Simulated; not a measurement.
# S4Cs2Pd3, a composed functional: a self-consistent calculation at fixed positions

Program: an electronic-structure code (development build), plane waves with its own PAW datasets. The cell is strained, with displaced atoms. It was generated, and needn't be a real material.

## Input

Lengths are in Å, energies in eV and positions fractional. Keys for the starting density, mixing and convergence are left out.

```yaml
crystal:
  lattice:
    - [3.178827, 0.004066, 5.378182]
    - [3.172259, -7.102049, -0.00074]
    - [3.171401, -0.00151, -5.372297]
  atoms:
    - { symbol: S, position: [0.557785, 0.21132, 0.225767] }
    - { symbol: S, position: [0.225898, 0.214345, 0.564992] }
    - { symbol: S, position: [0.443158, 0.784849, 0.77569] }
    - { symbol: S, position: [0.771049, 0.780533, 0.44314] }
    - { symbol: Cs, position: [0.150995, 0.675436, 0.153587] }
    - { symbol: Cs, position: [0.849195, 0.330629, 0.841941] }
    - { symbol: Pd, position: [0.50382, 0.004351, 0.497707] }
    - { symbol: Pd, position: [0.993719, 0.003189, 0.493417] }
    - { symbol: Pd, position: [0.50117, 0.993389, 0.002992] }
kpoints:
  mp_grid: { grid: [4, 3, 4], shift: [0.5, 0.0, 0.0] }
magnetization:
  spin_polarized: false
scf:
  occupations: { method: fermi_dirac }
  lower_state_search: "off"
hamiltonian:
  pseudopotentials: { kind: paw }
  xc: { exchange: slater, correlation: lyp }
basis:
  ecutwfc: 420
```

## Result

- Free energy: -34666.3629 eV per cell, -3851.8181 eV per atom (its zero depends on the PAW datasets)
- Energy extrapolated to zero smearing: -34666.3613 eV per cell
- Valence electrons: 96
- k-points at the start of the run: 24
- Spin: not polarised

Electrons near each atom are the smooth valence density's integral over a sphere (radii in Å: S 1.32, Cs 1.40, Pd 1.40). The spheres may overlap, only waves up to 11 Å⁻¹ are summed, and the values aren't ionic charges.

| Atom | Electrons |
|---|---|
| S 1 | 5.40 |
| S 2 | 5.33 |
| S 3 | 5.33 |
| S 4 | 5.34 |
| Cs 5 | 6.64 |
| Cs 6 | 6.64 |
| Pd 7 | 17.51 |
| Pd 8 | 17.41 |
| Pd 9 | 17.46 |

Long-wave Fourier components of the smooth valence density, as the integral over the cell of the density times exp(-iG·r), in electrons:

| h k l | d, Å | Re | Im |
|---|---|---|---|
| 0 1 0 | 7.103 | 47.4 | 0.10 |
| 1 0 -1 | 5.375 | -12.7 | -1.09 |
| 1 0 0 | 5.108 | -15.6 | 1.12 |
| 1 1 0 | 5.104 | -17.3 | 0.24 |
| 0 0 1 | 5.100 | -15.7 | -0.83 |
| 0 1 1 | 5.099 | -16.5 | 0.11 |
| 1 -1 -1 | 4.288 | -20.3 | -0.21 |
| 1 1 -1 | 4.284 | -20.9 | -1.02 |
| 1 -1 0 | 3.583 | -18.0 | 1.25 |
| 0 1 -1 | 3.579 | -18.0 | 2.37 |
| 1 2 0 | 3.579 | -17.8 | 0.34 |
| 0 2 1 | 3.578 | -18.2 | 1.51 |
| 0 2 0 | 3.552 | 22.6 | -0.33 |
| 1 1 1 | 3.175 | 5.64 | -1.38 |

This state isn't known to be the ground state.
